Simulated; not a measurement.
# Nb4B7Co4, r2SCAN: a self-consistent calculation at fixed positions

Program: an electronic-structure code (development build), plane waves with its own PAW datasets. The cell is a crystal's, with a point defect. It was generated, and needn't be a real material.

## Input

Lengths are in Å, energies in eV and positions fractional. Keys for the starting density, mixing and convergence are left out.

```yaml
crystal:
  lattice:
    - [6.056057, 0.061432, -0.006433]
    - [0.031715, 3.126041, 0.014916]
    - [-0.008724, 0.039186, 8.141146]
  atoms:
    - { symbol: Nb, position: [0.138387, 0.247909, 0.119897] }
    - { symbol: Nb, position: [0.367122, 0.744242, 0.635078] }
    - { symbol: Nb, position: [0.640811, 0.233501, 0.365252] }
    - { symbol: Nb, position: [0.866258, 0.733666, 0.869903] }
    - { symbol: B, position: [0.170686, 0.239993, 0.818518] }
    - { symbol: B, position: [0.326498, 0.74379, 0.301219] }
    - { symbol: B, position: [0.662048, 0.27032, 0.697337] }
    - { symbol: B, position: [0.831775, 0.737755, 0.190464] }
    - { symbol: B, position: [0.258, 0.742641, 0.909694] }
    - { symbol: B, position: [0.74218, 0.26356, 0.092303] }
    - { symbol: B, position: [0.759783, 0.762239, 0.593399] }
    - { symbol: Co, position: [0.988255, 0.239951, 0.62203] }
    - { symbol: Co, position: [0.516244, 0.74514, 0.118097] }
    - { symbol: Co, position: [0.499526, 0.239973, 0.884173] }
    - { symbol: Co, position: [0.99652, 0.753937, 0.379469] }
kpoints:
  mp_grid: { grid: [3, 6, 3], shift: [0.5, 0.0, 0.5] }
magnetization:
  spin_polarized: false
scf:
  occupations: { method: fermi_dirac }
  lower_state_search: "off"
hamiltonian:
  pseudopotentials: { kind: paw }
  xc: r2scan
basis:
  ecutwfc: 500
```

## Result

- Free energy: -39882.3691 eV per cell, -2658.8246 eV per atom (its zero depends on the PAW datasets)
- Energy extrapolated to zero smearing: -39882.2144 eV per cell
- Valence electrons: 141
- k-points at the start of the run: 28
- Spin: not polarised

Electrons near each atom are the smooth valence density's integral over a sphere (radii in Å: Nb 1.40, B 1.15, Co 1.39). The spheres may overlap, only waves up to 11 Å⁻¹ are summed, and the values aren't ionic charges.

| Atom | Electrons |
|---|---|
| Nb 1 | 11.48 |
| Nb 2 | 11.44 |
| Nb 3 | 11.50 |
| Nb 4 | 11.59 |
| B 5 | 3.41 |
| B 6 | 2.98 |
| B 7 | 3.46 |
| B 8 | 3.53 |
| B 9 | 3.30 |
| B 10 | 3.30 |
| B 11 | 3.20 |
| Co 12 | 17.52 |
| Co 13 | 17.78 |
| Co 14 | 17.78 |
| Co 15 | 17.34 |

Long-wave Fourier components of the smooth valence density, as the integral over the cell of the density times exp(-iG·r), in electrons:

| h k l | d, Å | Re | Im |
|---|---|---|---|
| 0 0 1 | 8.141 | 4.31 | 1.89 |
| 1 0 0 | 6.055 | -0.01 | 5.54 |
| 1 0 -1 | 4.864 | -27.3 | -2.81 |
| 1 0 1 | 4.853 | -22.7 | -2.39 |
| 0 0 2 | 4.070 | -1.59 | -1.76 |
| 1 0 -2 | 3.382 | 12.6 | -0.58 |
| 1 0 2 | 3.374 | -12.6 | 0.43 |
| 0 1 0 | 3.125 | 1.02 | 1.49 |
| 2 0 0 | 3.028 | 39.4 | 0.15 |
| 0 1 1 | 2.927 | 16.4 | -1.66 |
| 0 1 -1 | 2.909 | -19.1 | -1.69 |
| 2 0 -1 | 2.840 | 16.2 | -4.17 |
| 2 0 1 | 2.836 | -17.7 | -3.69 |
| 1 1 0 | 2.801 | 0.74 | 0.06 |

This state isn't known to be the ground state. Spin polarisation was switched off, and a magnetic state may lie much lower.
